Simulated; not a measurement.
# O4Al2Rb2, a composed functional: a self-consistent calculation at fixed positions

Program: an electronic-structure code (development build), plane waves with its own PAW datasets. The cell is a known structure type with other elements put in, at an estimated volume. It was generated, and needn't be a real material.

## Input

Lengths are in Å, energies in eV and positions fractional. Keys for the starting density, mixing and convergence are left out.

```yaml
crystal:
  lattice:
    - [0.0, 3.965956, 3.965956]
    - [3.965956, 0.0, 3.965956]
    - [3.965956, 3.965956, 0.0]
  atoms:
    - { symbol: O, position: [0.125, 0.125, 0.125] }
    - { symbol: O, position: [0.625, 0.125, 0.125] }
    - { symbol: O, position: [0.125, 0.125, 0.625] }
    - { symbol: O, position: [0.125, 0.625, 0.125] }
    - { symbol: Al, position: [0.0, 0.0, 0.0] }
    - { symbol: Al, position: [0.25, 0.25, 0.25] }
    - { symbol: Rb, position: [0.5, 0.5, 0.5] }
    - { symbol: Rb, position: [0.75, 0.75, 0.75] }
kpoints:
  mp_grid: { grid: [4, 4, 4], shift: [0.0, 0.0, 0.0] }
magnetization:
  spin_polarized: false
scf:
  occupations: { method: fermi_dirac }
  lower_state_search: "off"
hamiltonian:
  pseudopotentials: { kind: paw }
  xc: { exchange: r2scan, correlation: pbe }
basis:
  ecutwfc: 500
```

## Result

- Free energy: -9922.3916 eV per cell, -1240.2989 eV per atom (its zero depends on the PAW datasets)
- Energy extrapolated to zero smearing: -9922.3916 eV per cell
- Valence electrons: 48
- k-points at the start of the run: 8
- Spin: not polarised

Electrons near each atom are the smooth valence density's integral over a sphere (radii in Å: O 0.95, Al 1.40, Rb 1.40). The spheres may overlap, only waves up to 11 Å⁻¹ are summed, and the values aren't ionic charges.

| Atom | Electrons |
|---|---|
| O 1 | 5.90 |
| O 2 | 5.90 |
| O 3 | 5.90 |
| O 4 | 5.90 |
| Al 5 | 5.04 |
| Al 6 | 5.04 |
| Rb 7 | 7.48 |
| Rb 8 | 7.48 |

Long-wave Fourier components of the smooth valence density, as its integral over the cell times exp(-iG·r), in electrons:

| h k l | d, Å | Re | Im |
|---|---|---|---|
| 0 0 1 | 4.580 | 3.06 | -3.06 |
| 0 1 0 | 4.580 | 3.06 | -3.06 |
| 1 0 0 | 4.580 | 3.06 | -3.06 |
| 1 1 1 | 4.580 | 3.06 | 3.06 |
| 0 1 -1 | 2.804 | 8.14 | 0.00 |
| 1 0 -1 | 2.804 | 8.14 | 0.00 |
| 1 1 2 | 2.804 | 8.14 | 0.00 |
| 1 2 1 | 2.804 | 8.14 | 0.00 |
| 1 -1 0 | 2.804 | 8.14 | 0.00 |
| 2 1 1 | 2.804 | 8.14 | 0.00 |
| 0 1 2 | 2.392 | -8.27 | -8.27 |
| 0 2 1 | 2.392 | -8.27 | -8.27 |
| 1 0 2 | 2.392 | -8.27 | -8.27 |
| 1 1 -1 | 2.392 | -8.27 | 8.27 |

This state isn't known to be the ground state.
